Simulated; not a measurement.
# CdTe, a composed functional: a self-consistent calculation at fixed positions

Program: an electronic-structure code (development build), plane waves with its own PAW datasets. The cell is a known structure type with other elements put in, at an estimated volume. It was generated, and needn't be a real material.

## Input

Lengths are in Å, energies in eV and positions fractional. Keys for the starting density, mixing and convergence are left out.

```yaml
crystal:
  lattice:
    - [0.0, 3.074707, 3.074707]
    - [3.074707, 0.0, 3.074707]
    - [3.074707, 3.074707, 0.0]
  atoms:
    - { symbol: Cd, position: [0.0, 0.0, 0.0] }
    - { symbol: Te, position: [0.5, 0.5, 0.5] }
kpoints:
  mp_grid: { grid: [5, 5, 5], shift: [0.0, 0.0, 0.0] }
magnetization:
  spin_polarized: false
scf:
  occupations: { method: fermi_dirac }
  lower_state_search: "off"
hamiltonian:
  pseudopotentials: { kind: paw }
  xc: { exchange: { pbe: 0.35, rpbe: 0.65 }, correlation: lyp }
basis:
  ecutwfc: 420
```

## Result

- Free energy: -15238.7864 eV per cell, -7619.3932 eV per atom (its zero depends on the PAW datasets)
- Energy extrapolated to zero smearing: -15238.7700 eV per cell
- Valence electrons: 36
- k-points at the start of the run: 10
- Spin: not polarised

Electrons near each atom are the smooth valence density's integral over a sphere (radii in Å: Cd 1.40, Te 1.40). The spheres may overlap, only waves up to 11 Å⁻¹ are summed, and the values aren't ionic charges.

| Atom | Electrons |
|---|---|
| Cd 1 | 18.61 |
| Te 2 | 14.14 |

Long-wave Fourier components of the smooth valence density, as its integral over the cell times exp(-iG·r), in electrons:

| h k l | d, Å | Re | Im |
|---|---|---|---|
| 0 0 1 | 3.550 | 4.07 | 0.00 |
| 0 1 0 | 3.550 | 4.07 | 0.00 |
| 1 0 0 | 3.550 | 4.07 | 0.00 |
| 1 1 1 | 3.550 | 4.07 | 0.00 |
| 0 1 1 | 3.075 | 23.3 | 0.00 |
| 1 0 1 | 3.075 | 23.3 | 0.00 |
| 1 1 0 | 3.075 | 23.3 | 0.00 |
| 0 1 -1 | 2.174 | 16.8 | 0.00 |
| 1 0 -1 | 2.174 | 16.8 | 0.00 |
| 1 1 2 | 2.174 | 16.8 | 0.00 |
| 1 2 1 | 2.174 | 16.8 | 0.00 |
| 1 -1 0 | 2.174 | 16.8 | 0.00 |
| 2 1 1 | 2.174 | 16.8 | 0.00 |
| 0 1 2 | 1.854 | 3.04 | 0.00 |

This state isn't known to be the ground state.
